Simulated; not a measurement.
# Co4F8, PBE: a self-consistent calculation at fixed positions

Program: an electronic-structure code (development build), plane waves with its own PAW datasets. The cell is a known structure type with other elements put in, then strained and with its atoms displaced. It was generated, and needn't be a real material.

## Input

Lengths are in Å, energies in eV and positions fractional. Keys for the starting density, mixing and convergence are left out.

```yaml
crystal:
  lattice:
    - [4.899168, 0.080394, 0.13391]
    - [0.080394, 4.864006, -0.110489]
    - [0.13391, -0.110489, 4.582297]
  atoms:
    - { symbol: Co, position: [0.95979, 0.021471, 0.008604] }
    - { symbol: Co, position: [0.505783, 0.001968, 0.514769] }
    - { symbol: Co, position: [0.488979, 0.461726, 0.959284] }
    - { symbol: Co, position: [0.956343, 0.48783, 0.492342] }
    - { symbol: F, position: [0.373317, 0.419566, 0.372134] }
    - { symbol: F, position: [0.128827, 0.616154, 0.910333] }
    - { symbol: F, position: [0.855459, 0.096658, 0.694249] }
    - { symbol: F, position: [0.634951, 0.91629, 0.111131] }
    - { symbol: F, position: [0.66761, 0.61441, 0.63347] }
    - { symbol: F, position: [0.931859, 0.352126, 0.144164] }
    - { symbol: F, position: [0.119057, 0.890563, 0.353854] }
    - { symbol: F, position: [0.416533, 0.125387, 0.844617] }
kpoints:
  mp_grid: { grid: [4, 4, 4], shift: [0.0, 0.5, 0.5] }
magnetization:
  spin_polarized: false
scf:
  occupations: { method: fermi_dirac }
  lower_state_search: "off"
hamiltonian:
  pseudopotentials: { kind: paw }
  xc: pbe
basis:
  ecutwfc: 420
```

## Result

- Free energy: -26957.8119 eV per cell, -2246.4843 eV per atom (its zero depends on the PAW datasets)
- Energy extrapolated to zero smearing: -26957.5804 eV per cell
- Valence electrons: 124
- k-points at the start of the run: 32
- Spin: not polarised

Electrons near each atom are the smooth valence density's integral over a sphere (radii in Å: Co 1.39, F 0.96). The spheres may overlap, only waves up to 11 Å⁻¹ are summed, and the values aren't ionic charges.

| Atom | Electrons |
|---|---|
| Co 1 | 19.02 |
| Co 2 | 17.59 |
| Co 3 | 17.30 |
| Co 4 | 18.09 |
| F 5 | 6.72 |
| F 6 | 6.73 |
| F 7 | 6.92 |
| F 8 | 6.81 |
| F 9 | 6.93 |
| F 10 | 6.92 |
| F 11 | 6.72 |
| F 12 | 6.96 |

Long-wave Fourier components of the smooth valence density, as the integral over the cell of the density times exp(-iG·r), in electrons:

| h k l | d, Å | Re | Im |
|---|---|---|---|
| 1 0 0 | 4.891 | 0.46 | 8.41 |
| 0 1 0 | 4.858 | 1.53 | -7.43 |
| 0 0 1 | 4.573 | 2.47 | 4.11 |
| 1 1 0 | 3.509 | -0.60 | 6.60 |
| 1 0 1 | 3.441 | -1.97 | -10.5 |
| 0 1 -1 | 3.413 | 1.59 | -4.72 |
| 1 -1 0 | 3.388 | -2.31 | 3.53 |
| 0 1 1 | 3.252 | 4.32 | -5.12 |
| 1 0 -1 | 3.248 | 6.33 | 7.00 |
| 1 -1 1 | 2.823 | 33.7 | 11.2 |
| 1 1 1 | 2.792 | 31.6 | 11.7 |
| 1 1 -1 | 2.775 | 35.9 | 11.2 |
| 1 -1 -1 | 2.631 | 26.5 | 6.91 |
| 2 0 0 | 2.446 | 42.8 | 10.8 |

This state isn't known to be the ground state. Spin polarisation was switched off, and a magnetic state may lie much lower.
